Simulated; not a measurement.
# Se4Pr2Rb2, BLYP +U: a self-consistent calculation at fixed positions

Program: an electronic-structure code (development build), plane waves with its own PAW datasets. The cell matches entry 4318771 of the Crystallography Open Database, at 0.991 times its volume per atom.

## Input

Lengths are in Å, energies in eV and positions fractional. Keys for the starting density, mixing and convergence are left out.

```yaml
crystal:
  lattice:
    - [2.16982234, 1.25274786, 7.8618919]
    - [-4.33964468, 2.50549571, 15.7237838]
    - [0.0, -2.50549571, 7.8618919]
  atoms:
    - { symbol: Se, position: [0.23421, 0.117105, 0.23421], spin: 0.0 }
    - { symbol: Se, position: [0.23421, 0.617105, 0.23421], spin: 0.0 }
    - { symbol: Se, position: [0.76579, 0.382895, 0.76579], spin: 0.0 }
    - { symbol: Se, position: [0.76579, 0.882895, 0.76579], spin: 0.0 }
    - { symbol: Pr, position: [0.5, 0.25, 0.5], spin: 2.0 }
    - { symbol: Pr, position: [0.5, 0.75, 0.5], spin: 2.0 }
    - { symbol: Rb, position: [0.0, 0.0, 0.0], spin: 0.0 }
    - { symbol: Rb, position: [0.0, 0.5, 0.0], spin: 0.0 }
kpoints:
  mp_grid: { grid: [5, 3, 5], shift: [0.5, 0.0, 0.5] }
magnetization:
  spin_polarized: true
scf:
  occupations: { method: fermi_dirac }
hamiltonian:
  pseudopotentials: { kind: paw }
  xc: blyp
  hubbard:
    projectors: all-electron-ortho-atomic
    sites: [{ species: Pr, l: f, u_eff: 6.5 }]
basis:
  ecutwfc: 420
```

## Result

- Free energy: -42401.5603 eV per cell, -5300.1950 eV per atom (its zero depends on the PAW datasets)
- Energy extrapolated to zero smearing: -42401.5603 eV per cell
- Valence electrons: 108
- k-points at the start of the run: 24
- Spin: collinear
- Total spin moment of the cell: about 4.0 μB

Electrons near each atom are the smooth valence density's integral over a sphere (radii in Å: Se 1.40, Pr 1.40, Rb 1.40). The spheres may overlap, only waves up to 11 Å⁻¹ are summed, and the values aren't ionic charges. The spin moments are the program's own, from other spheres that don't overlap.

| Atom | Electrons | Spin moment, μB |
|---|---|---|
| Se 1 | 15.14 | -0.02 |
| Se 2 | 15.14 | -0.02 |
| Se 3 | 15.14 | -0.02 |
| Se 4 | 15.14 | -0.02 |
| Pr 5 | 10.28 | 1.99 |
| Pr 6 | 10.28 | 1.99 |
| Rb 7 | 7.46 | 0.00 |
| Rb 8 | 7.46 | 0.00 |

Long-wave Fourier components of the smooth valence density, as its integral over the cell times exp(-iG·r), in electrons:

| h k l | d, Å | Re | Im |
|---|---|---|---|
| 1 2 1 | 7.862 | -24.5 | 0.00 |
| 2 4 2 | 3.931 | -16.2 | 0.00 |
| 1 0 0 | 3.711 | 1.21 | 0.00 |
| 0 0 1 | 3.711 | 1.21 | 0.00 |
| 0 2 0 | 3.711 | 1.20 | 0.00 |
| 0 2 1 | 3.581 | -23.8 | 0.00 |
| 1 2 0 | 3.581 | -23.8 | 0.00 |
| 1 0 1 | 3.581 | -23.8 | 0.00 |
| 2 2 1 | 3.169 | 62.9 | 0.00 |
| 1 2 2 | 3.169 | 62.9 | 0.00 |
| 1 4 1 | 3.169 | 62.9 | 0.00 |
| 1 4 2 | 2.939 | 17.9 | 0.00 |
| 2 4 1 | 2.939 | 17.9 | 0.00 |
| 2 2 2 | 2.939 | 17.9 | 0.00 |

This state isn't known to be the ground state. An open f shell has many self-consistent states, and a run often ends in a higher one.
